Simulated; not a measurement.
# F6Rb2Th, a composed functional: a self-consistent calculation at fixed positions

Program: an electronic-structure code (development build), plane waves with its own PAW datasets. The cell matches entry 2310863 of the Crystallography Open Database, at 1.025 times its volume per atom.

## Input

Lengths are in Å, energies in eV and positions fractional. Keys for the starting density, mixing and convergence are left out.

```yaml
crystal:
  lattice:
    - [3.453726, 5.982025, 0.0]
    - [-3.453726, 5.982025, 0.0]
    - [0.0, 0.0, 3.862123]
  atoms:
    - { symbol: F, position: [0.22, 0.78, 0.5] }
    - { symbol: F, position: [0.78, 0.0, 0.5] }
    - { symbol: F, position: [0.0, 0.22, 0.5] }
    - { symbol: Rb, position: [0.3333, 0.3334, 0.5] }
    - { symbol: Rb, position: [0.6667, 0.6666, 0.5] }
    - { symbol: F, position: [0.64, 0.36, 0.0] }
    - { symbol: F, position: [0.36, 0.0, 0.0] }
    - { symbol: F, position: [0.0, 0.64, 0.0] }
    - { symbol: Th, position: [0.0, 0.0, 0.0] }
kpoints:
  mp_grid: { grid: [3, 3, 5], shift: [0.0, 0.0, 0.0] }
magnetization:
  spin_polarized: false
scf:
  occupations: { method: fermi_dirac }
  lower_state_search: "off"
hamiltonian:
  pseudopotentials: { kind: paw }
  xc:
    exchange: { pbe: { weight: 1.0, kappa: 1.122, mu: 0.253 } }
    correlation: pbe
basis:
  ecutwfc: 420
```

## Result

- Free energy: -24786.7761 eV per cell, -2754.0862 eV per atom (its zero depends on the PAW datasets)
- Energy extrapolated to zero smearing: -24786.7761 eV per cell
- Valence electrons: 72
- k-points at the start of the run: 12
- Spin: not polarised

Electrons near each atom are the smooth valence density's integral over a sphere (radii in Å: F 0.96, Rb 1.40, Th 1.40). The spheres may overlap, only waves up to 11 Å⁻¹ are summed, and the values aren't ionic charges.

| Atom | Electrons |
|---|---|
| F 1 | 6.73 |
| F 2 | 6.73 |
| F 3 | 6.73 |
| Rb 4 | 7.49 |
| Rb 5 | 7.49 |
| F 6 | 6.69 |
| F 7 | 6.69 |
| F 8 | 6.69 |
| Th 9 | 8.34 |

Long-wave Fourier components of the smooth valence density, as its integral over the cell times exp(-iG·r), in electrons:

| h k l | d, Å | Re | Im |
|---|---|---|---|
| 0 1 0 | 5.982 | 8.62 | 0.00 |
| 1 1 0 | 5.982 | 8.62 | 0.00 |
| 1 0 0 | 5.982 | 8.62 | 0.00 |
| 0 0 1 | 3.862 | -5.26 | 0.00 |
| 1 2 0 | 3.454 | 2.81 | -5.69 |
| 1 -1 0 | 3.454 | 2.81 | -5.69 |
| 2 1 0 | 3.454 | 2.81 | 5.69 |
| 0 1 1 | 3.245 | -0.47 | 0.00 |
| 0 1 -1 | 3.245 | -0.47 | 0.00 |
| 1 0 1 | 3.245 | -0.48 | 0.00 |
| 1 0 -1 | 3.245 | -0.48 | 0.00 |
| 1 1 1 | 3.245 | -0.48 | 0.00 |
| 1 1 -1 | 3.245 | -0.48 | 0.00 |
| 0 2 0 | 2.991 | -1.62 | 0.00 |

This state isn't known to be the ground state.
